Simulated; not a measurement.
# Cu4NiSi2Se7, PBE: a self-consistent calculation at fixed positions

Program: an electronic-structure code (development build), plane waves with its own PAW datasets. The cell is disordered. It was generated, and needn't be a real material.

## Input

Lengths are in Å, energies in eV and positions fractional. Keys for the starting density, mixing and convergence are left out.

```yaml
crystal:
  lattice:
    - [6.815563, 0.154248, 0.054307]
    - [0.216137, 6.465371, 0.392305]
    - [-0.2058, -0.352975, 6.446437]
  atoms:
    - { symbol: Cu, position: [0.31914, 0.564846, 0.615672] }
    - { symbol: Cu, position: [0.6929, 0.221624, 0.770217] }
    - { symbol: Ni, position: [0.908094, 0.859726, 0.9068] }
    - { symbol: Cu, position: [0.642411, 0.552035, 0.065234] }
    - { symbol: Cu, position: [0.485642, 0.94735, 0.512585] }
    - { symbol: Si, position: [0.165398, 0.2172, 0.455382] }
    - { symbol: Si, position: [0.723821, 0.606204, 0.613872] }
    - { symbol: Se, position: [0.897794, 0.938147, 0.490028] }
    - { symbol: Se, position: [0.194529, 0.88986, 0.208788] }
    - { symbol: Se, position: [0.559848, 0.97889, 0.090442] }
    - { symbol: Se, position: [0.883708, 0.196817, 0.161674] }
    - { symbol: Se, position: [0.017576, 0.45178, 0.870799] }
    - { symbol: Se, position: [0.985692, 0.564908, 0.314688] }
    - { symbol: Se, position: [0.241778, 0.092848, 0.844286] }
kpoints:
  mp_grid: { grid: [3, 3, 3], shift: [0.5, 0.0, 0.0] }
magnetization:
  spin_polarized: false
scf:
  occupations: { method: gaussian, width: 0.0303 }
  lower_state_search: "off"
hamiltonian:
  pseudopotentials: { kind: paw }
  xc: pbe
basis:
  ecutwfc: 420
```

## Result

- Free energy: -71887.3206 eV per cell, -5134.8086 eV per atom (its zero depends on the PAW datasets)
- Energy extrapolated to zero smearing: -71887.3174 eV per cell
- Valence electrons: 214
- k-points at the start of the run: 14
- Spin: not polarised

Electrons near each atom are the smooth valence density's integral over a sphere (radii in Å: Cu 1.40, Ni 1.38, Si 1.40, Se 1.40). The spheres may overlap, only waves up to 11 Å⁻¹ are summed, and the values aren't ionic charges.

| Atom | Electrons |
|---|---|
| Cu 1 | 18.06 |
| Cu 2 | 18.15 |
| Ni 3 | 17.24 |
| Cu 4 | 18.05 |
| Cu 5 | 18.17 |
| Si 6 | 3.07 |
| Si 7 | 2.97 |
| Se 8 | 14.96 |
| Se 9 | 14.96 |
| Se 10 | 14.85 |
| Se 11 | 14.99 |
| Se 12 | 14.88 |
| Se 13 | 14.97 |
| Se 14 | 14.86 |

Long-wave Fourier components of the smooth valence density, as its integral over the cell times exp(-iG·r), in electrons:

| h k l | d, Å | Re | Im |
|---|---|---|---|
| 1 0 0 | 6.804 | 16.2 | 17.7 |
| 0 1 0 | 6.470 | 24.4 | 9.33 |
| 0 0 1 | 6.457 | 17.8 | 8.45 |
| 1 1 0 | 4.827 | 0.74 | 0.80 |
| 1 0 -1 | 4.745 | 6.45 | 32.9 |
| 1 0 1 | 4.625 | 16.2 | 13.3 |
| 0 1 1 | 4.585 | 14.8 | -18.8 |
| 1 -1 0 | 4.562 | -23.6 | 1.04 |
| 0 1 -1 | 4.556 | -21.1 | -7.49 |
| 1 1 -1 | 3.891 | 23.3 | -23.8 |
| 1 1 1 | 3.842 | -22.6 | -19.1 |
| 1 -1 -1 | 3.764 | 17.8 | -29.4 |
| 1 -1 1 | 3.689 | 4.01 | -14.7 |
| 2 0 0 | 3.402 | 9.47 | 6.53 |

This state isn't known to be the ground state.
